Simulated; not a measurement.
# Li4O8H2, a composed functional: a self-consistent calculation at fixed positions

Program: an electronic-structure code (development build), plane waves with its own PAW datasets. The cell is a known structure type with other elements put in, then strained and with its atoms displaced. It was generated, and needn't be a real material.

## Input

Lengths are in Å, energies in eV and positions fractional. Keys for the starting density, mixing and convergence are left out.

```yaml
crystal:
  lattice:
    - [4.245724, 2.470327, -0.026077]
    - [4.615142, -3.075455, -0.096376]
    - [0.108625, -0.062097, -4.712176]
  atoms:
    - { symbol: Li, position: [0.662274, 0.922481, 0.75943] }
    - { symbol: Li, position: [0.062767, 0.376039, 0.735683] }
    - { symbol: Li, position: [0.346063, 0.035637, 0.271381] }
    - { symbol: Li, position: [0.01431, 0.613127, 0.261363] }
    - { symbol: O, position: [0.266396, 0.983003, 0.88119] }
    - { symbol: O, position: [0.037239, 0.725132, 0.623214] }
    - { symbol: O, position: [0.716983, 0.038242, 0.162856] }
    - { symbol: O, position: [0.991012, 0.264758, 0.384209] }
    - { symbol: H, position: [0.288912, 0.679766, 0.805531] }
    - { symbol: H, position: [0.67609, 0.307979, 0.254254] }
    - { symbol: O, position: [0.486349, 0.287804, 0.557116] }
    - { symbol: O, position: [0.730295, 0.460665, 0.915846] }
    - { symbol: O, position: [0.475125, 0.725436, 0.448224] }
    - { symbol: O, position: [0.315243, 0.476682, 0.052931] }
kpoints:
  mp_grid: { grid: [4, 4, 4], shift: [0.0, 0.5, 0.0] }
magnetization:
  spin_polarized: false
scf:
  occupations: { method: fermi_dirac, width: 0.0443 }
  lower_state_search: "off"
hamiltonian:
  pseudopotentials: { kind: paw }
  xc: { exchange: { slater: 0.42, pbe: 0.58 }, correlation: pbe }
basis:
  ecutwfc: 420
```

## Result

- Free energy: -5289.3602 eV per cell, -377.8114 eV per atom (its zero depends on the PAW datasets)
- Energy extrapolated to zero smearing: -5289.2992 eV per cell
- Valence electrons: 62
- k-points at the start of the run: 32
- Spin: not polarised

Electrons near each atom are the smooth valence density's integral over a sphere (radii in Å: Li 1.40, O 0.95, H 0.66). The spheres may overlap, only waves up to 11 Å⁻¹ are summed, and the values aren't ionic charges.

| Atom | Electrons |
|---|---|
| Li 1 | 3.86 |
| Li 2 | 4.51 |
| Li 3 | 4.86 |
| Li 4 | 4.28 |
| O 5 | 5.30 |
| O 6 | 5.41 |
| O 7 | 5.31 |
| O 8 | 5.36 |
| H 9 | 0.46 |
| H 10 | 0.43 |
| O 11 | 5.22 |
| O 12 | 5.23 |
| O 13 | 5.22 |
| O 14 | 5.33 |

Long-wave Fourier components of the smooth valence density, as its integral over the cell times exp(-iG·r), in electrons:

| h k l | d, Å | Re | Im |
|---|---|---|---|
| 0 1 0 | 4.976 | -2.90 | -2.33 |
| 0 0 1 | 4.709 | -1.87 | 0.34 |
| 1 0 0 | 4.410 | -2.81 | -3.00 |
| 1 1 0 | 4.398 | 0.02 | 0.87 |
| 0 1 1 | 3.490 | -3.72 | -3.47 |
| 0 1 -1 | 3.354 | 3.93 | 0.51 |
| 1 1 1 | 3.271 | 2.20 | -0.46 |
| 1 0 -1 | 3.220 | -3.67 | -0.10 |
| 1 0 1 | 3.218 | 0.75 | 1.49 |
| 1 1 -1 | 3.161 | -0.05 | 0.07 |
| 1 -1 0 | 2.753 | -5.46 | 0.34 |
| 1 2 0 | 2.745 | -4.95 | -1.41 |
| 0 2 0 | 2.488 | 1.97 | 2.60 |
| 2 1 0 | 2.456 | -4.85 | -0.03 |

This state isn't known to be the ground state.
